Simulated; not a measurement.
# B8Os6Sc2, PBE: a self-consistent calculation at fixed positions

Program: an electronic-structure code (development build), plane waves with its own PAW datasets. The cell matches entry 1511504 of the Crystallography Open Database, at 0.998 times its volume per atom.

## Input

Lengths are in Å, energies in eV and positions fractional. Keys for the starting density, mixing and convergence are left out.

```yaml
crystal:
  lattice:
    - [2.947963, 0.0, 0.0]
    - [1.473982, -5.893828, 0.0]
    - [0.0, 0.0, -9.811223]
  atoms:
    - { symbol: B, position: [0.646, 0.708, 0.75] }
    - { symbol: B, position: [0.354, 0.292, 0.25] }
    - { symbol: Os, position: [0.2014, 0.5972, 0.3918] }
    - { symbol: Os, position: [0.7986, 0.4028, 0.8918] }
    - { symbol: Os, position: [0.7986, 0.4028, 0.6082] }
    - { symbol: Os, position: [0.2014, 0.5972, 0.1082] }
    - { symbol: B, position: [0.368, 0.264, 0.75] }
    - { symbol: B, position: [0.632, 0.736, 0.25] }
    - { symbol: Sc, position: [0.5, 0.0, 0.0] }
    - { symbol: Sc, position: [0.5, 0.0, 0.5] }
    - { symbol: B, position: [0.153, 0.694, 0.892] }
    - { symbol: B, position: [0.847, 0.306, 0.392] }
    - { symbol: B, position: [0.847, 0.306, 0.108] }
    - { symbol: B, position: [0.153, 0.694, 0.608] }
    - { symbol: Os, position: [0.0106, 0.9788, 0.75] }
    - { symbol: Os, position: [0.9894, 0.0212, 0.25] }
kpoints:
  mp_grid: { grid: [6, 3, 2], shift: [0.0, 0.5, 0.5] }
magnetization:
  spin_polarized: false
scf:
  occupations: { method: fermi_dirac }
  lower_state_search: "off"
hamiltonian:
  pseudopotentials: { kind: paw }
  xc: pbe
basis:
  ecutwfc: 420
```

## Result

- Free energy: -73833.2587 eV per cell, -4614.5787 eV per atom (its zero depends on the PAW datasets)
- Energy extrapolated to zero smearing: -73833.1921 eV per cell
- Valence electrons: 142
- k-points at the start of the run: 10
- Spin: not polarised

Electrons near each atom are the smooth valence density's integral over a sphere (radii in Å: B 1.15, Os 1.40, Sc 1.40). The spheres may overlap, only waves up to 11 Å⁻¹ are summed, and the values aren't ionic charges.

| Atom | Electrons |
|---|---|
| B 1 | 3.24 |
| B 2 | 3.24 |
| Os 3 | 15.31 |
| Os 4 | 15.31 |
| Os 5 | 15.31 |
| Os 6 | 15.31 |
| B 7 | 3.35 |
| B 8 | 3.35 |
| Sc 9 | 9.84 |
| Sc 10 | 9.84 |
| B 11 | 3.18 |
| B 12 | 3.18 |
| B 13 | 3.18 |
| B 14 | 3.18 |
| Os 15 | 15.44 |
| Os 16 | 15.44 |

Long-wave Fourier components of the smooth valence density, as its integral over the cell times exp(-iG·r), in electrons:

| h k l | d, Å | Re | Im |
|---|---|---|---|
| 0 1 0 | 5.894 | -4.11 | 0.00 |
| 0 1 1 | 5.052 | 10.0 | 0.00 |
| 0 1 -1 | 5.052 | -10.0 | 0.00 |
| 0 0 2 | 4.906 | -4.49 | 0.00 |
| 0 1 2 | 3.771 | -13.6 | 0.00 |
| 0 1 -2 | 3.771 | -13.6 | 0.00 |
| 0 2 0 | 2.947 | 32.9 | 0.00 |
| 1 0 0 | 2.860 | 15.3 | 0.00 |
| 1 1 0 | 2.860 | 15.3 | 0.00 |
| 0 1 3 | 2.860 | 15.6 | 0.00 |
| 0 1 -3 | 2.860 | -15.6 | 0.00 |
| 0 2 1 | 2.822 | -21.8 | 0.00 |
| 0 2 -1 | 2.822 | 21.8 | 0.00 |
| 1 0 1 | 2.746 | -16.3 | 0.00 |

This state isn't known to be the ground state.
